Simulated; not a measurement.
# Ba2YbTaO6, r2SCAN: a self-consistent calculation at fixed positions

Program: an electronic-structure code (development build), plane waves with its own PAW datasets. The cell matches entry 1522005 of the Crystallography Open Database, at 1.038 times its volume per atom.

## Input

Lengths are in Å, energies in eV and positions fractional. Keys for the starting density, mixing and convergence are left out.

```yaml
crystal:
  lattice:
    - [0.0, 4.248182, 4.248182]
    - [4.248182, 0.0, 4.248182]
    - [4.248182, 4.248182, 0.0]
  atoms:
    - { symbol: Ba, position: [0.25, 0.25, 0.25] }
    - { symbol: Ba, position: [0.75, 0.75, 0.75] }
    - { symbol: Yb, position: [0.5, 0.5, 0.5] }
    - { symbol: Ta, position: [0.0, 0.0, 0.0] }
    - { symbol: O, position: [0.763, 0.237, 0.237] }
    - { symbol: O, position: [0.237, 0.763, 0.237] }
    - { symbol: O, position: [0.237, 0.763, 0.763] }
    - { symbol: O, position: [0.763, 0.237, 0.763] }
    - { symbol: O, position: [0.237, 0.237, 0.763] }
    - { symbol: O, position: [0.763, 0.763, 0.237] }
kpoints:
  mp_grid: { grid: [4, 4, 4], shift: [0.0, 0.0, 0.0] }
magnetization:
  spin_polarized: true
  magnetic_field: -51.17
scf:
  occupations: { method: gaussian, width: 0.0207 }
hamiltonian:
  pseudopotentials: { kind: paw }
  xc: r2scan
basis:
  ecutwfc: 500
```

## Result

- Free energy: -39108.7177 eV per cell, -3910.8718 eV per atom (its zero depends on the PAW datasets)
- Energy extrapolated to zero smearing: -39108.7177 eV per cell
- Valence electrons: 93
- k-points at the start of the run: 36 (the crystal's symmetry wasn't imposed)
- Spin: collinear
- Total spin moment of the cell: about -1.0 μB

Electrons near each atom are the smooth valence density's integral over a sphere (radii in Å: Ba 1.40, Yb 1.40, Ta 1.40, O 0.95). The spheres may overlap, only waves up to 11 Å⁻¹ are summed, and the values aren't ionic charges. The spin moments are the program's own, from other spheres that don't overlap.

| Atom | Electrons | Spin moment, μB |
|---|---|---|
| Ba 1 | 7.34 | 0.00 |
| Ba 2 | 7.34 | 0.00 |
| Yb 3 | 22.14 | -0.94 |
| Ta 4 | 11.69 | 0.00 |
| O 5 | 5.74 | -0.01 |
| O 6 | 5.74 | -0.01 |
| O 7 | 5.74 | -0.01 |
| O 8 | 5.74 | -0.01 |
| O 9 | 5.74 | -0.01 |
| O 10 | 5.74 | -0.01 |

Long-wave Fourier components of the smooth valence density, as its integral over the cell times exp(-iG·r), in electrons:

| h k l | d, Å | Re | Im |
|---|---|---|---|
| 0 0 1 | 4.905 | -7.93 | 0.00 |
| 0 1 0 | 4.905 | -7.93 | 0.00 |
| 1 0 0 | 4.905 | -7.93 | 0.00 |
| 1 1 1 | 4.905 | -7.93 | 0.00 |
| 0 1 1 | 4.248 | 27.6 | 0.00 |
| 1 0 1 | 4.248 | 27.6 | 0.00 |
| 1 1 0 | 4.248 | 27.6 | 0.00 |
| 0 1 -1 | 3.004 | 20.6 | 0.00 |
| 1 0 -1 | 3.004 | 20.6 | 0.00 |
| 1 1 2 | 3.004 | 20.6 | 0.00 |
| 1 2 1 | 3.004 | 20.6 | 0.00 |
| 1 -1 0 | 3.004 | 20.6 | 0.00 |
| 2 1 1 | 3.004 | 20.6 | 0.00 |
| 0 1 2 | 2.562 | -10.1 | 0.00 |

This state isn't known to be the ground state.
